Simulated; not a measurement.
# KO2Dy2, PBE: a self-consistent calculation at fixed positions

Program: an electronic-structure code (development build), plane waves with its own PAW datasets. The cell is a crystal's, with a point defect. It was generated, and needn't be a real material.

## Input

Lengths are in Å, energies in eV and positions fractional. Keys for the starting density, mixing and convergence are left out.

```yaml
crystal:
  lattice:
    - [-0.069348, 3.955065, 0.004454]
    - [4.016973, -0.069348, -0.084934]
    - [2.108063, 1.935818, -6.307033]
  atoms:
    - { symbol: K, position: [0.004171, 0.001268, 0.99633] }
    - { symbol: O, position: [0.2495, 0.717013, 0.506879] }
    - { symbol: O, position: [0.741616, 0.275168, 0.489117] }
    - { symbol: Dy, position: [0.326472, 0.341743, 0.319994] }
    - { symbol: Dy, position: [0.688085, 0.677936, 0.685877] }
kpoints:
  mp_grid: { grid: [5, 5, 3], shift: [0.5, 0.5, 0.5] }
magnetization:
  spin_polarized: false
scf:
  occupations: { method: fermi_dirac }
  lower_state_search: "off"
hamiltonian:
  pseudopotentials: { kind: paw }
  xc: pbe
basis:
  ecutwfc: 420
```

## Result

- Free energy: -23880.6201 eV per cell, -4776.1240 eV per atom (its zero depends on the PAW datasets)
- Energy extrapolated to zero smearing: -23879.8589 eV per cell
- Valence electrons: 61
- k-points at the start of the run: 38
- Spin: not polarised

Electrons near each atom are the smooth valence density's integral over a sphere (radii in Å: K 1.40, O 0.95, Dy 1.40). The spheres may overlap, only waves up to 11 Å⁻¹ are summed, and the values aren't ionic charges.

| Atom | Electrons |
|---|---|
| K 1 | 7.94 |
| O 2 | 5.68 |
| O 3 | 5.68 |
| Dy 4 | 18.07 |
| Dy 5 | 18.04 |

Long-wave Fourier components of the smooth valence density, as its integral over the cell times exp(-iG·r), in electrons:

| h k l | d, Å | Re | Im |
|---|---|---|---|
| 0 0 1 | 6.263 | -18.2 | 0.29 |
| 0 1 1 | 3.869 | -10.2 | 1.54 |
| 0 1 0 | 3.775 | -10.3 | 0.79 |
| 1 0 0 | 3.771 | -6.65 | 0.40 |
| 1 0 1 | 3.769 | -12.4 | 1.24 |
| 0 0 2 | 3.131 | -2.76 | 1.12 |
| 0 1 2 | 2.956 | 28.8 | -2.27 |
| 1 0 -1 | 2.872 | 29.1 | -0.91 |
| 1 0 2 | 2.869 | 27.1 | -1.91 |
| 1 -1 0 | 2.866 | 20.6 | 0.28 |
| 0 1 -1 | 2.833 | 31.1 | -1.17 |
| 1 1 1 | 2.768 | 19.4 | -3.56 |
| 1 -1 -1 | 2.638 | 1.53 | -0.64 |
| 1 -1 1 | 2.576 | 4.55 | 0.17 |

This state isn't known to be the ground state.
